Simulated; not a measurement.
# Tl, PBE: a self-consistent calculation at fixed positions

Program: an electronic-structure code (development build), plane waves with its own PAW datasets. The system is an isolated atom, molecule or cluster in a periodic box.

## Input

Lengths are in Å, energies in eV and positions fractional. Keys for the starting density, mixing and convergence are left out.

```yaml
crystal:
  lattice:
    - [6.965018, 0.0, 0.0]
    - [0.0, 9.155056, 0.0]
    - [0.0, 0.0, 6.493003]
  atoms:
    - { symbol: Tl, position: [0.47499, 0.013525, 0.044826] }
kpoints:
  mp_grid: { grid: [1, 1, 1], shift: [0.0, 0.0, 0.0] }
magnetization:
  spin_polarized: false
scf:
  occupations: { method: fermi_dirac }
  lower_state_search: "off"
hamiltonian:
  pseudopotentials: { kind: paw }
  xc: pbe
basis:
  ecutwfc: 420
```

## Result

- Free energy: -11442.1478 eV per cell, -11442.1478 eV per atom (its zero depends on the PAW datasets)
- Energy extrapolated to zero smearing: -11442.0357 eV per cell
- Valence electrons: 13
- k-points at the start of the run: 1
- Spin: not polarised

Electrons near each atom are the smooth valence density's integral over a sphere (radii in Å: Tl 1.40). The spheres may overlap, only waves up to 11 Å⁻¹ are summed, and the values aren't ionic charges.

| Atom | Electrons |
|---|---|
| Tl 1 | 11.13 |

Long-wave Fourier components of the smooth valence density, as its integral over the cell times exp(-iG·r), in electrons:

| h k l | d, Å | Re | Im |
|---|---|---|---|
| 0 1 0 | 9.155 | 11.8 | -1.00 |
| 1 0 0 | 6.965 | -11.2 | -1.77 |
| 0 0 1 | 6.493 | 10.7 | -3.10 |
| 1 1 0 | 5.543 | -10.4 | -0.75 |
| 1 -1 0 | 5.543 | -10.1 | -2.50 |
| 0 1 1 | 5.296 | 9.60 | -3.69 |
| 0 1 -1 | 5.296 | 10.1 | 2.01 |
| 1 0 1 | 4.749 | -9.79 | 1.23 |
| 1 0 -1 | 4.749 | -8.94 | -4.19 |
| 0 2 0 | 4.577 | 9.18 | -1.57 |
| 1 1 1 | 4.216 | -8.98 | 1.91 |
| 1 1 -1 | 4.216 | -8.61 | -3.18 |
| 1 -1 1 | 4.216 | -9.17 | 0.36 |
| 1 -1 -1 | 4.216 | -7.94 | -4.59 |

This state isn't known to be the ground state.
